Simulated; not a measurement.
# CaO, PBE: a self-consistent calculation at fixed positions

Program: an electronic-structure code (development build), plane waves with its own PAW datasets. The cell matches entry 9006720 of the Crystallography Open Database, at 1.006 times its volume per atom.

## Input

Lengths are in Å, energies in eV and positions fractional. Keys for the starting density, mixing and convergence are left out.

```yaml
crystal:
  lattice:
    - [0.0, 2.455257, 2.455257]
    - [2.455257, 0.0, 2.455257]
    - [2.455257, 2.455257, 0.0]
  atoms:
    - { symbol: Ca, position: [0.0, 0.0, 0.0] }
    - { symbol: O, position: [0.5, 0.5, 0.5] }
kpoints:
  mp_grid: { grid: [6, 6, 6], shift: [0.0, 0.0, 0.0] }
magnetization:
  spin_polarized: false
scf:
  occupations: { method: fermi_dirac }
  lower_state_search: "off"
hamiltonian:
  pseudopotentials: { kind: paw }
  xc: pbe
basis:
  ecutwfc: 420
```

## Result

- Free energy: -2387.7011 eV per cell, -1193.8506 eV per atom (its zero depends on the PAW datasets)
- Energy extrapolated to zero smearing: -2387.7011 eV per cell
- Valence electrons: 16
- k-points at the start of the run: 16
- Spin: not polarised

Electrons near each atom are the smooth valence density's integral over a sphere (radii in Å: Ca 1.40, O 0.95). The spheres may overlap, only waves up to 11 Å⁻¹ are summed, and the values aren't ionic charges.

| Atom | Electrons |
|---|---|
| Ca 1 | 8.57 |
| O 2 | 5.63 |

Long-wave Fourier components of the smooth valence density, as its integral over the cell times exp(-iG·r), in electrons:

| h k l | d, Å | Re | Im |
|---|---|---|---|
| 0 0 1 | 2.835 | 0.98 | 0.00 |
| 0 1 0 | 2.835 | 0.98 | 0.00 |
| 1 0 0 | 2.835 | 0.98 | 0.00 |
| 1 1 1 | 2.835 | 0.98 | 0.00 |
| 0 1 1 | 2.455 | 8.59 | 0.00 |
| 1 0 1 | 2.455 | 8.59 | 0.00 |
| 1 1 0 | 2.455 | 8.59 | 0.00 |
| 0 1 -1 | 1.736 | 5.14 | 0.00 |
| 1 0 -1 | 1.736 | 5.14 | 0.00 |
| 1 1 2 | 1.736 | 5.14 | 0.00 |
| 1 2 1 | 1.736 | 5.14 | 0.00 |
| 1 -1 0 | 1.736 | 5.14 | 0.00 |
| 2 1 1 | 1.736 | 5.14 | 0.00 |
| 0 1 2 | 1.481 | 0.26 | 0.00 |

This state isn't known to be the ground state.
